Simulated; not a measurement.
# KBrO3, a composed functional: a self-consistent calculation at fixed positions

Program: an electronic-structure code (development build), plane waves with its own PAW datasets. The cell is strained, with displaced atoms. It was generated, and needn't be a real material.

## Input

Lengths are in Å, energies in eV and positions fractional. Keys for the starting density, mixing and convergence are left out.

```yaml
crystal:
  lattice:
    - [2.947453, 1.722659, 2.695994]
    - [-2.904067, 1.686914, 2.670866]
    - [-0.009262, -3.473153, 2.72397]
  atoms:
    - { symbol: K, position: [0.977683, 0.028427, 0.969339] }
    - { symbol: Br, position: [0.475668, 0.525816, 0.47688] }
    - { symbol: O, position: [0.523047, 0.106317, 0.559414] }
    - { symbol: O, position: [0.543785, 0.578181, 0.116229] }
    - { symbol: O, position: [0.083384, 0.556194, 0.533527] }
kpoints:
  mp_grid: { grid: [3, 3, 3], shift: [0, 0, 0] }
magnetization:
  spin_polarized: false
scf:
  occupations: { method: fermi_dirac }
hamiltonian:
  pseudopotentials: { kind: paw }
  xc:
    exchange: pbe
    correlation: pbe
    exx: { coeff: 0.154, omega: 0.323 }
basis:
  ecutwfc: 420
```

## Result

The hybrid ran on the mesh above. Its free energy and density were then corrected to a 4×4×4 mesh, by adding the change that a PBE run showed between the two meshes.

- Free energy: -6019.2914 eV per cell, -1203.8583 eV per atom (its zero depends on the PAW datasets)
- Valence electrons: 34
- k-points at the start of the run: 14
- Spin: not polarised

Electrons near each atom are the smooth valence density's integral over a sphere (radii in Å: K 1.40, Br 1.40, O 0.95). The spheres may overlap, only waves up to 11 Å⁻¹ are summed, and the values aren't ionic charges.

| Atom | Electrons |
|---|---|
| K 1 | 7.83 |
| Br 2 | 7.87 |
| O 3 | 5.62 |
| O 4 | 5.81 |
| O 5 | 5.71 |

Long-wave Fourier components of the smooth valence density, as the integral over the cell of the density times exp(-iG·r), in electrons:

| h k l | d, Å | Re | Im |
|---|---|---|---|
| 0 0 1 | 4.392 | -3.85 | 0.23 |
| 1 0 0 | 4.326 | -3.26 | -0.12 |
| 0 1 0 | 4.266 | -2.94 | 0.53 |
| 1 0 1 | 3.185 | 5.75 | 7.23 |
| 0 1 1 | 3.175 | 8.00 | 5.88 |
| 1 1 0 | 3.163 | 5.15 | 3.50 |
| 1 0 -1 | 2.989 | 3.50 | 0.19 |
| 0 1 -1 | 2.957 | 2.70 | -2.91 |
| 1 -1 0 | 2.925 | 3.04 | 1.76 |
| 1 1 1 | 2.697 | 6.31 | -11.1 |
| 1 1 -1 | 2.454 | 12.7 | -4.80 |
| 1 -1 -1 | 2.441 | 10.8 | 6.38 |
| 1 -1 1 | 2.429 | 12.6 | -1.39 |
| 0 0 2 | 2.196 | 10.1 | -5.59 |

This state isn't known to be the ground state.
